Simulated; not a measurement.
# PNCH4, PBE: a self-consistent calculation at fixed positions

Program: an electronic-structure code (development build), plane waves with its own PAW datasets. The system is an isolated atom, molecule or cluster in a periodic box.

## Input

Lengths are in Å, energies in eV and positions fractional. Keys for the starting density, mixing and convergence are left out.

```yaml
crystal:
  lattice:
    - [11.81003, 0.0, 0.0]
    - [0.0, 12.46065, 0.0]
    - [0.0, 0.0, 13.757483]
  atoms:
    - { symbol: P, position: [0.547335124, 0.596172766, 0.424895564] }
    - { symbol: "N", position: [0.573925751, 0.549023958, 0.539875208] }
    - { symbol: C, position: [0.541335406, 0.453498912, 0.562666207] }
    - { symbol: H, position: [0.426074249, 0.58163487, 0.424486332] }
    - { symbol: H, position: [0.572333177, 0.501222641, 0.365760926] }
    - { symbol: H, position: [0.492633932, 0.403827234, 0.509077177] }
    - { symbol: H, position: [0.563867328, 0.416290876, 0.634239074] }
kpoints:
  mp_grid: { grid: [1, 1, 1], shift: [0.0, 0.0, 0.0] }
magnetization:
  spin_polarized: false
scf:
  occupations: { method: fermi_dirac }
  lower_state_search: "off"
hamiltonian:
  pseudopotentials: { kind: paw }
  xc: pbe
basis:
  ecutwfc: 420
```

## Result

- Free energy: -1453.0875 eV per cell, -207.5839 eV per atom (its zero depends on the PAW datasets)
- Energy extrapolated to zero smearing: -1453.0875 eV per cell
- Valence electrons: 18
- k-points at the start of the run: 1
- Spin: not polarised

Electrons near each atom are the smooth valence density's integral over a sphere (radii in Å: P 1.39, N 1.02, C 1.06, H 0.66). The spheres may overlap, only waves up to 11 Å⁻¹ are summed, and the values aren't ionic charges.

| Atom | Electrons |
|---|---|
| P 1 | 5.30 |
| N 2 | 5.31 |
| C 3 | 4.64 |
| H 4 | 0.73 |
| H 5 | 0.72 |
| H 6 | 0.84 |
| H 7 | 0.84 |

Long-wave Fourier components of the smooth valence density, as its integral over the cell times exp(-iG·r), in electrons:

| h k l | d, Å | Re | Im |
|---|---|---|---|
| 0 0 1 | 13.758 | -15.7 | 0.15 |
| 0 1 0 | 12.461 | -15.6 | 2.66 |
| 1 0 0 | 11.810 | -16.1 | 4.95 |
| 0 1 1 | 9.236 | 15.5 | -2.80 |
| 0 1 -1 | 9.236 | 11.9 | -1.93 |
| 1 0 1 | 8.961 | 13.6 | -4.48 |
| 1 0 -1 | 8.961 | 14.6 | -4.11 |
| 1 1 0 | 8.572 | 13.2 | -6.59 |
| 1 -1 0 | 8.572 | 14.8 | -2.15 |
| 1 1 1 | 7.275 | -12.6 | 6.49 |
| 1 1 -1 | 7.275 | -10.4 | 5.05 |
| 1 -1 1 | 7.275 | -11.0 | 1.96 |
| 1 -1 -1 | 7.275 | -15.1 | 1.70 |
| 0 0 2 | 6.879 | 10.2 | -0.81 |

This state isn't known to be the ground state.
